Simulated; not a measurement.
# Se2Cu3Re2O6, r2SCAN: a self-consistent calculation at fixed positions

Program: an electronic-structure code (development build), plane waves with its own PAW datasets. The cell is a known structure type with other elements put in, at an estimated volume. It was generated, and needn't be a real material.

## Input

Lengths are in Å, energies in eV and positions fractional. Keys for the starting density, mixing and convergence are left out.

```yaml
crystal:
  lattice:
    - [4.26813, 2.970056, 0.0]
    - [4.26813, -2.970056, 0.0]
    - [2.506039, 0.0, -6.797293]
  atoms:
    - { symbol: Se, position: [0.84244, 0.84244, 0.73715] }
    - { symbol: Se, position: [0.15756, 0.15756, 0.26285] }
    - { symbol: Cu, position: [0.0, 0.0, 0.0] }
    - { symbol: Cu, position: [0.43034, 0.43034, 0.82039] }
    - { symbol: Cu, position: [0.56966, 0.56966, 0.17961] }
    - { symbol: Re, position: [0.28908, 0.28908, 0.62983] }
    - { symbol: Re, position: [0.71092, 0.71092, 0.37017] }
    - { symbol: O, position: [0.72895, 0.11095, 0.8494] }
    - { symbol: O, position: [0.88905, 0.27105, 0.1506] }
    - { symbol: O, position: [0.27105, 0.88905, 0.1506] }
    - { symbol: O, position: [0.11095, 0.72895, 0.8494] }
    - { symbol: O, position: [0.3508, 0.3508, 0.1343] }
    - { symbol: O, position: [0.6492, 0.6492, 0.8657] }
kpoints:
  mp_grid: { grid: [4, 4, 3], shift: [0.5, 0.5, 0.0] }
magnetization:
  spin_polarized: false
scf:
  occupations: { method: cold, width: 0.0175 }
  lower_state_search: "off"
hamiltonian:
  pseudopotentials: { kind: paw }
  xc: r2scan
basis:
  ecutwfc: 500
```

## Result

- Free energy: -55997.0122 eV per cell, -4307.4625 eV per atom (its zero depends on the PAW datasets)
- Energy extrapolated to zero smearing: -55997.0123 eV per cell
- Valence electrons: 155
- k-points at the start of the run: 16
- Spin: not polarised

Electrons near each atom are the smooth valence density's integral over a sphere (radii in Å: Se 1.40, Cu 1.40, Re 1.40, O 0.95). The spheres may overlap, only waves up to 11 Å⁻¹ are summed, and the values aren't ionic charges.

| Atom | Electrons |
|---|---|
| Se 1 | 17.66 |
| Se 2 | 17.66 |
| Cu 3 | 19.77 |
| Cu 4 | 19.73 |
| Cu 5 | 19.73 |
| Re 6 | 13.37 |
| Re 7 | 13.37 |
| O 8 | 5.94 |
| O 9 | 5.94 |
| O 10 | 5.94 |
| O 11 | 5.94 |
| O 12 | 5.98 |
| O 13 | 5.98 |

Long-wave Fourier components of the smooth valence density, as its integral over the cell times exp(-iG·r), in electrons:

| h k l | d, Å | Re | Im |
|---|---|---|---|
| 0 0 1 | 6.797 | 33.4 | 0.00 |
| 0 1 0 | 4.771 | -4.48 | 0.00 |
| 1 0 0 | 4.771 | -4.48 | 0.00 |
| 0 1 1 | 4.349 | 3.71 | 0.00 |
| 1 0 1 | 4.349 | 3.71 | 0.00 |
| 1 1 1 | 4.132 | -16.5 | 0.00 |
| 1 1 0 | 4.005 | 16.2 | 0.00 |
| 0 1 -1 | 3.574 | 8.20 | 0.00 |
| 1 0 -1 | 3.574 | 8.20 | 0.00 |
| 0 0 2 | 3.399 | -34.6 | 0.00 |
| 1 1 2 | 3.193 | -2.17 | 0.00 |
| 0 1 2 | 3.085 | 5.20 | 0.00 |
| 1 0 2 | 3.085 | 5.20 | 0.00 |
| 1 1 -1 | 3.023 | 88.0 | 0.00 |

This state isn't known to be the ground state.
